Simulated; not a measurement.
# MgS2, HSE06: a self-consistent calculation at fixed positions

Program: an electronic-structure code (development build), plane waves with its own PAW datasets. The cell is a known structure type with other elements put in, at an estimated volume. It was generated, and needn't be a real material.

## Input

Lengths are in Å, energies in eV and positions fractional. Keys for the starting density, mixing and convergence are left out.

```yaml
crystal:
  lattice:
    - [3.402108, 0.0, 0.0]
    - [-1.701054, 2.946315, 0.0]
    - [0.0, -1.964207, 5.546874]
  atoms:
    - { symbol: Mg, position: [0.0, 0.0, 0.0] }
    - { symbol: S, position: [0.25, 0.5, 0.75] }
    - { symbol: S, position: [0.75, 0.5, 0.25] }
kpoints:
  mp_grid: { grid: [4, 4, 2], shift: [0, 0, 0] }
magnetization:
  spin_polarized: false
scf:
  occupations: { method: fermi_dirac }
hamiltonian:
  pseudopotentials: { kind: paw }
  xc: hse06
basis:
  ecutwfc: 420
```

## Result

The hybrid ran on the mesh above. Its free energy and density were then corrected to a 6×6×3 mesh, by adding the change that a PBE run showed between the two meshes.

- Free energy: -3728.8786 eV per cell, -1242.9595 eV per atom (its zero depends on the PAW datasets)
- Valence electrons: 22
- k-points at the start of the run: 14
- Spin: not polarised

Electrons near each atom are the smooth valence density's integral over a sphere (radii in Å: Mg 1.40, S 1.32). The spheres may overlap, only waves up to 11 Å⁻¹ are summed, and the values aren't ionic charges.

| Atom | Electrons |
|---|---|
| Mg 1 | 9.56 |
| S 2 | 5.17 |
| S 3 | 5.17 |

Long-wave Fourier components of the smooth valence density, as its integral over the cell times exp(-iG·r), in electrons:

| h k l | d, Å | Re | Im |
|---|---|---|---|
| 0 0 1 | 5.547 | 8.73 | 0.00 |
| 0 1 -1 | 2.901 | 6.96 | 0.00 |
| 1 0 0 | 2.901 | 6.95 | 0.00 |
| 1 -1 0 | 2.901 | 6.95 | 0.00 |
| 0 1 0 | 2.777 | 2.40 | 0.00 |
| 1 0 -1 | 2.777 | 2.42 | 0.00 |
| 1 -1 1 | 2.777 | 2.42 | 0.00 |
| 0 0 2 | 2.773 | 2.44 | 0.00 |
| 0 1 -2 | 2.404 | 9.49 | 0.00 |
| 1 0 1 | 2.404 | 9.50 | 0.00 |
| 1 -1 -1 | 2.404 | 9.50 | 0.00 |
| 0 1 1 | 2.206 | 5.97 | 0.00 |
| 1 0 -2 | 2.206 | 5.97 | 0.00 |
| 1 -1 2 | 2.206 | 5.97 | 0.00 |

This state isn't known to be the ground state.
